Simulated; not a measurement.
# Ru3LuSi2, PBEsol: a self-consistent calculation at fixed positions

Program: an electronic-structure code (development build), plane waves with its own PAW datasets. The cell is a known structure type with other elements put in, at an estimated volume. It was generated, and needn't be a real material.

## Input

Lengths are in Å, energies in eV and positions fractional. Keys for the starting density, mixing and convergence are left out.

```yaml
crystal:
  lattice:
    - [2.89458467, 5.01356599, 0.0]
    - [-2.89458467, 5.01356599, 0.0]
    - [0.0, 0.0, 3.2101737]
  atoms:
    - { symbol: Ru, position: [0.5, 0.5, 0.5], spin: 2, spin_axis: [0.22361, 0.3873, 0.89443] }
    - { symbol: Ru, position: [0.5, 0.0, 0.5], spin: 2, spin_axis: [0.22361, 0.3873, -0.89443] }
    - { symbol: Ru, position: [0.0, 0.5, 0.5], spin: 2, spin_axis: [0.22361, 0.3873, 0.89443] }
    - { symbol: Lu, position: [0.0, 0.0, 0.0] }
    - { symbol: Si, position: [0.3333, 0.3334, 0.0] }
    - { symbol: Si, position: [0.6666, 0.6667, 0.0] }
kpoints:
  mp_grid: { grid: [4, 4, 6], shift: [0.0, 0.0, 0.0] }
magnetization:
  noncollinear: true
  spin_orbit: false
scf:
  occupations: { method: fermi_dirac, width: 0.0255 }
hamiltonian:
  pseudopotentials: { kind: paw }
  xc: pbesol
basis:
  ecutwfc: 420
```

## Result

- Free energy: -33307.2354 eV per cell, -5551.2059 eV per atom (its zero depends on the PAW datasets)
- Energy extrapolated to zero smearing: -33307.2303 eV per cell
- Valence electrons: 81
- k-points at the start of the run: 40
- Spin: spinor wavefunctions, with every site's spin moment under 0.01 μB

Electrons near each atom are the smooth valence density's integral over a sphere (radii in Å: Ru 1.40, Lu 1.40, Si 1.40). The spheres may overlap, only waves up to 11 Å⁻¹ are summed, and the values aren't ionic charges.

| Atom | Electrons |
|---|---|
| Ru 1 | 15.58 |
| Ru 2 | 15.58 |
| Ru 3 | 15.58 |
| Lu 4 | 22.76 |
| Si 5 | 4.50 |
| Si 6 | 4.50 |

Long-wave Fourier components of the smooth valence density, as the integral over the cell of the density times exp(-iG·r), in electrons:

| h k l | d, Å | Re | Im |
|---|---|---|---|
| 0 1 0 | 5.014 | 5.54 | 0.00 |
| 1 0 0 | 5.014 | 5.54 | 0.00 |
| 1 1 0 | 5.014 | 5.54 | 0.00 |
| 0 0 1 | 3.210 | -10.5 | 0.00 |
| 1 -1 0 | 2.895 | 9.22 | 0.00 |
| 1 2 0 | 2.895 | 9.22 | 0.00 |
| 2 1 0 | 2.895 | 9.22 | 0.00 |
| 0 1 1 | 2.704 | 24.0 | 0.00 |
| 0 1 -1 | 2.704 | 24.0 | 0.00 |
| 1 0 1 | 2.704 | 24.0 | 0.00 |
| 1 0 -1 | 2.704 | 24.0 | 0.00 |
| 1 1 1 | 2.704 | 24.0 | 0.00 |
| 1 1 -1 | 2.704 | 24.0 | 0.00 |
| 0 2 0 | 2.507 | 38.5 | 0.00 |

This state isn't known to be the ground state.
